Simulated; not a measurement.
# RbBr, PBE: a self-consistent calculation at fixed positions

Program: an electronic-structure code (development build), plane waves with its own PAW datasets. The cell is a known structure type with other elements put in, at an estimated volume. It was generated, and needn't be a real material.

## Input

Lengths are in Å, energies in eV and positions fractional. Keys for the starting density, mixing and convergence are left out.

```yaml
crystal:
  lattice:
    - [4.29831, 0.0, 0.0]
    - [0.0, 4.29831, 0.0]
    - [0.0, 0.0, 4.29831]
  atoms:
    - { symbol: Rb, position: [0.0, 0.0, 0.0] }
    - { symbol: Br, position: [0.5, 0.5, 0.5] }
kpoints:
  mp_grid: { grid: [4, 4, 4], shift: [0.0, 0.0, 0.0] }
magnetization:
  spin_polarized: false
scf:
  occupations: { method: fermi_dirac }
  lower_state_search: "off"
hamiltonian:
  pseudopotentials: { kind: paw }
  xc: pbe
basis:
  ecutwfc: 420
```

## Result

- Free energy: -6053.9433 eV per cell, -3026.9716 eV per atom (its zero depends on the PAW datasets)
- Energy extrapolated to zero smearing: -6053.9433 eV per cell
- Valence electrons: 16
- k-points at the start of the run: 10
- Spin: not polarised

Electrons near each atom are the smooth valence density's integral over a sphere (radii in Å: Rb 1.40, Br 1.40). The spheres may overlap, only waves up to 11 Å⁻¹ are summed, and the values aren't ionic charges.

| Atom | Electrons |
|---|---|
| Rb 1 | 7.44 |
| Br 2 | 6.07 |

Long-wave Fourier components of the smooth valence density, as its integral over the cell times exp(-iG·r), in electrons:

| h k l | d, Å | Re | Im |
|---|---|---|---|
| 0 0 1 | 4.298 | 1.14 | 0.00 |
| 0 1 0 | 4.298 | 1.14 | 0.00 |
| 1 0 0 | 4.298 | 1.14 | 0.00 |
| 0 1 1 | 3.039 | 7.20 | 0.00 |
| 0 1 -1 | 3.039 | 7.20 | 0.00 |
| 1 0 1 | 3.039 | 7.20 | 0.00 |
| 1 0 -1 | 3.039 | 7.20 | 0.00 |
| 1 1 0 | 3.039 | 7.20 | 0.00 |
| 1 -1 0 | 3.039 | 7.20 | 0.00 |
| 1 1 1 | 2.482 | 1.36 | 0.00 |
| 1 1 -1 | 2.482 | 1.36 | 0.00 |
| 1 -1 1 | 2.482 | 1.36 | 0.00 |
| 1 -1 -1 | 2.482 | 1.36 | 0.00 |
| 0 0 2 | 2.149 | 3.29 | 0.00 |

This state isn't known to be the ground state.
